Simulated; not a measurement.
# LiAg2In, a composed functional: a self-consistent calculation at fixed positions

Program: an electronic-structure code (development build), plane waves with its own PAW datasets. The cell is a known structure type with other elements put in, at an estimated volume, with no exact symmetry. It was generated, and needn't be a real material.

## Input

Lengths are in Å, energies in eV and positions fractional. Keys for the starting density, mixing and convergence are left out.

```yaml
crystal:
  lattice:
    - [-0.02619, 3.2834292, 3.32138372]
    - [3.14188193, 0.09629939, 3.19889434]
    - [3.17457293, 3.19363082, 0.06360838]
  atoms:
    - { symbol: Li, position: [0.066866, 0.992493, 0.990422] }
    - { symbol: Ag, position: [0.339906, 0.186358, 0.24823] }
    - { symbol: Ag, position: [0.790772, 0.798707, 0.658273] }
    - { symbol: In, position: [0.467006, 0.573954, 0.542457] }
kpoints:
  mp_grid: { grid: [5, 5, 5], shift: [0.5, 0.0, 0.0] }
magnetization:
  spin_polarized: false
scf:
  occupations: { method: fermi_dirac, width: 0.0195 }
hamiltonian:
  pseudopotentials: { kind: paw }
  xc:
    exchange: { pbe: { weight: 1.0, kappa: 0.924, mu: 0.155 } }
    correlation: { pbe: 1.0 }
basis:
  ecutwfc: 420
```

## Result

- Free energy: -20827.9709 eV per cell, -5206.9927 eV per atom (its zero depends on the PAW datasets)
- Energy extrapolated to zero smearing: -20827.9703 eV per cell
- Valence electrons: 54
- k-points at the start of the run: 63
- Spin: not polarised

Electrons near each atom are the smooth valence density's integral over a sphere (radii in Å: Li 1.40, Ag 1.40, In 1.40). The spheres may overlap, only waves up to 11 Å⁻¹ are summed, and the values aren't ionic charges.

| Atom | Electrons |
|---|---|
| Li 1 | 2.98 |
| Ag 2 | 18.41 |
| Ag 3 | 18.25 |
| In 4 | 11.95 |

Long-wave Fourier components of the smooth valence density, as the integral over the cell of the density times exp(-iG·r), in electrons:

| h k l | d, Å | Re | Im |
|---|---|---|---|
| 1 0 0 | 3.781 | -11.0 | -0.94 |
| 1 1 1 | 3.740 | -3.30 | 3.64 |
| 0 0 1 | 3.644 | -14.0 | 0.13 |
| 0 1 0 | 3.594 | 4.10 | 4.47 |
| 1 1 0 | 3.224 | -14.7 | 6.47 |
| 1 0 1 | 3.186 | -13.9 | 1.62 |
| 0 1 1 | 3.171 | -16.8 | -13.9 |
| 2 1 1 | 2.335 | 24.0 | -11.9 |
| 1 0 -1 | 2.282 | 21.2 | -10.7 |
| 1 1 2 | 2.251 | 22.9 | -0.32 |
| 1 -1 0 | 2.244 | 20.7 | -4.71 |
| 1 2 1 | 2.240 | 23.0 | -5.38 |
| 0 1 -1 | 2.203 | 21.4 | -4.76 |
| 2 1 0 | 1.980 | -4.15 | -0.29 |

This state isn't known to be the ground state.
